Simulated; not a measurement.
# Nb2Cl2O2H2, PBE: a self-consistent calculation at fixed positions

Program: an electronic-structure code (development build), plane waves with its own PAW datasets. The cell is a known structure type with other elements put in, then strained and with its atoms displaced. It was generated, and needn't be a real material.

## Input

Lengths are in Å, energies in eV and positions fractional. Keys for the starting density, mixing and convergence are left out.

```yaml
crystal:
  lattice:
    - [0.000102, 3.633739, 0.000179]
    - [4.928037, -1.816731, -0.000373]
    - [-1.924421, 1.816528, -5.832772]
  atoms:
    - { symbol: Nb, position: [0.172425, 0.092464, 0.759428] }
    - { symbol: Nb, position: [0.845809, 0.902872, 0.235433] }
    - { symbol: Cl, position: [0.434422, 0.676848, 0.81009] }
    - { symbol: Cl, position: [0.562752, 0.327287, 0.191834] }
    - { symbol: O, position: [0.20492, 0.808592, 0.417024] }
    - { symbol: O, position: [0.808541, 0.196628, 0.592414] }
    - { symbol: H, position: [0.115221, 0.619725, 0.409817] }
    - { symbol: H, position: [0.904508, 0.385212, 0.585887] }
kpoints:
  mp_grid: { grid: [5, 4, 3], shift: [0.0, 0.0, 0.0] }
magnetization:
  spin_polarized: false
scf:
  occupations: { method: fermi_dirac }
  lower_state_search: "off"
hamiltonian:
  pseudopotentials: { kind: paw }
  xc: pbe
basis:
  ecutwfc: 420
```

## Result

- Free energy: -12429.7729 eV per cell, -1553.7216 eV per atom (its zero depends on the PAW datasets)
- Energy extrapolated to zero smearing: -12429.6357 eV per cell
- Valence electrons: 54
- k-points at the start of the run: 31
- Spin: not polarised

Electrons near each atom are the smooth valence density's integral over a sphere (radii in Å: Nb 1.40, Cl 1.28, O 0.95, H 0.66). The spheres may overlap, only waves up to 11 Å⁻¹ are summed, and the values aren't ionic charges.

| Atom | Electrons |
|---|---|
| Nb 1 | 11.23 |
| Nb 2 | 11.17 |
| Cl 3 | 6.23 |
| Cl 4 | 6.23 |
| O 5 | 5.94 |
| O 6 | 5.91 |
| H 7 | 1.20 |
| H 8 | 1.13 |

Long-wave Fourier components of the smooth valence density, as its integral over the cell times exp(-iG·r), in electrons:

| h k l | d, Å | Re | Im |
|---|---|---|---|
| 0 0 1 | 5.833 | -4.99 | 0.26 |
| 0 1 0 | 4.680 | 13.8 | 0.26 |
| 0 1 -1 | 4.381 | -10.3 | -0.15 |
| 1 0 0 | 3.357 | 4.43 | -0.70 |
| 1 -1 1 | 3.357 | 4.22 | -0.73 |
| 0 1 1 | 3.194 | 4.39 | 0.34 |
| 1 -1 0 | 3.159 | 5.31 | -0.70 |
| 1 0 1 | 3.159 | 4.93 | 0.05 |
| 0 1 -2 | 2.920 | 3.49 | 0.55 |
| 0 0 2 | 2.917 | -13.5 | -0.59 |
| 1 0 -1 | 2.711 | -12.4 | 0.67 |
| 1 -1 2 | 2.711 | -13.0 | 0.22 |
| 0 2 -1 | 2.454 | -11.3 | -0.06 |
| 1 1 0 | 2.436 | 10.9 | -0.44 |

This state isn't known to be the ground state.
